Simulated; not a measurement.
# AuO3, B3LYP: a self-consistent calculation at fixed positions

Program: an electronic-structure code (development build), plane waves with its own PAW datasets. The system is an isolated atom, molecule or cluster in a periodic box.

## Input

Lengths are in Å, energies in eV and positions fractional. Keys for the starting density, mixing and convergence are left out.

```yaml
crystal:
  lattice:
    - [13.048327, 0.0, 0.0]
    - [0.0, 13.652353, 0.0]
    - [0.0, 0.0, 11.199827]
  atoms:
    - { symbol: Au, position: [0.542631078, 0.504584951, 0.491925294] }
    - { symbol: O, position: [0.60708859, 0.624472305, 0.457760354] }
    - { symbol: O, position: [0.39291141, 0.508264782, 0.542239646] }
    - { symbol: O, position: [0.603371327, 0.375527695, 0.458486339] }
kpoints:
  mp_grid: { grid: [1, 1, 1], shift: [0, 0, 0] }
magnetization:
  spin_polarized: true
scf:
  occupations: { method: fermi_dirac }
hamiltonian:
  pseudopotentials: { kind: paw }
  xc: b3lyp
basis:
  ecutwfc: 420
```

## Result

- Free energy: -14858.9770 eV per cell, -3714.7442 eV per atom (its zero depends on the PAW datasets)
- Energy extrapolated to zero smearing: -14858.9770 eV per cell
- Valence electrons: 37
- k-points at the start of the run: 1
- Spin: collinear
- Total spin moment of the cell: about 1.0 μB

Electrons near each atom are the smooth valence density's integral over a sphere (radii in Å: Au 1.40, O 0.95). The spheres may overlap, only waves up to 11 Å⁻¹ are summed, and the values aren't ionic charges. The spin moments are the program's own, from other spheres that don't overlap.

| Atom | Electrons | Spin moment, μB |
|---|---|---|
| Au 1 | 17.99 | 0.16 |
| O 2 | 5.38 | 0.77 |
| O 3 | 5.26 | -1.03 |
| O 4 | 5.29 | 0.95 |

Long-wave Fourier components of the smooth valence density, as its integral over the cell times exp(-iG·r), in electrons:

| h k l | d, Å | Re | Im |
|---|---|---|---|
| 0 1 0 | 13.652 | -32.6 | 0.88 |
| 1 0 0 | 13.048 | -31.6 | 8.42 |
| 0 0 1 | 11.200 | -35.1 | -2.46 |
| 1 1 0 | 9.433 | 28.1 | -6.80 |
| 1 -1 0 | 9.433 | 28.2 | -5.40 |
| 0 1 1 | 8.659 | 31.0 | 0.70 |
| 0 1 -1 | 8.659 | 31.1 | -2.33 |
| 1 0 1 | 8.498 | 33.1 | -5.97 |
| 1 0 -1 | 8.498 | 27.0 | -10.1 |
| 1 1 1 | 7.215 | -29.3 | 5.26 |
| 1 1 -1 | 7.215 | -24.3 | 7.74 |
| 1 -1 1 | 7.215 | -29.4 | 3.79 |
| 1 -1 -1 | 7.215 | -24.4 | 6.58 |
| 0 2 0 | 6.826 | 22.5 | -1.62 |

This state isn't known to be the ground state.
